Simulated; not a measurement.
# S2POBr2, a composed functional: a self-consistent calculation at fixed positions

Program: an electronic-structure code (development build), plane waves with its own PAW datasets. The cell is a crystal's, with a point defect. It was generated, and needn't be a real material.

## Input

Lengths are in Å, energies in eV and positions fractional. Keys for the starting density, mixing and convergence are left out.

```yaml
crystal:
  lattice:
    - [3.937909, -0.029736, -0.129111]
    - [-0.029736, 3.802164, -0.002289]
    - [-0.263717, -0.004675, 8.13197]
  atoms:
    - { symbol: S, position: [0.010179, 0.49511, 0.136508] }
    - { symbol: S, position: [0.487798, 0.019695, 0.8501] }
    - { symbol: P, position: [0.993647, 0.993288, 0.98902] }
    - { symbol: O, position: [0.505097, 0.504764, 0.001477] }
    - { symbol: Br, position: [0.020876, 0.48437, 0.671633] }
    - { symbol: Br, position: [0.492801, 0.004739, 0.328967] }
kpoints:
  mp_grid: { grid: [3, 3, 2], shift: [0, 0, 0] }
magnetization:
  spin_polarized: false
scf:
  occupations: { method: fermi_dirac }
hamiltonian:
  pseudopotentials: { kind: paw }
  xc:
    exchange: hjs_pbesol
    correlation: pbesol
    exx: { coeff: 0.339, omega: 0.155 }
basis:
  ecutwfc: 420
```

## Result

The hybrid ran on the mesh above. Its free energy and density were then corrected to a 5×5×3 mesh, by adding the change that a PBEsol run showed between the two meshes.

- Free energy: -8601.9711 eV per cell, -1433.6618 eV per atom (its zero depends on the PAW datasets)
- Valence electrons: 37
- k-points at the start of the run: 10
- Spin: not polarised

Electrons near each atom are the smooth valence density's integral over a sphere (radii in Å: S 1.32, P 1.39, O 0.95, Br 1.40). The spheres may overlap, only waves up to 11 Å⁻¹ are summed, and the values aren't ionic charges.

| Atom | Electrons |
|---|---|
| S 1 | 5.09 |
| S 2 | 5.07 |
| P 3 | 4.64 |
| O 4 | 5.44 |
| Br 5 | 5.93 |
| Br 6 | 5.94 |

Long-wave Fourier components of the smooth valence density, as its integral over the cell times exp(-iG·r), in electrons:

| h k l | d, Å | Re | Im |
|---|---|---|---|
| 0 0 1 | 8.119 | 10.5 | 0.48 |
| 0 0 2 | 4.059 | 1.31 | 0.20 |
| 1 0 0 | 3.931 | -2.56 | -0.96 |
| 0 1 0 | 3.802 | -2.52 | -0.78 |
| 1 0 -1 | 3.632 | -2.64 | -1.64 |
| 1 0 1 | 3.451 | -2.07 | 2.09 |
| 0 1 -1 | 3.446 | -3.29 | 1.60 |
| 0 1 1 | 3.441 | -2.44 | -1.26 |
| 1 0 -2 | 2.921 | -2.22 | 9.06 |
| 0 1 -2 | 2.778 | -3.15 | -7.84 |
| 0 1 2 | 2.772 | -3.11 | 8.66 |
| 1 -1 0 | 2.754 | -3.31 | 0.14 |
| 1 0 2 | 2.736 | -2.62 | -7.03 |
| 1 1 0 | 2.712 | -3.21 | 0.04 |

This state isn't known to be the ground state.
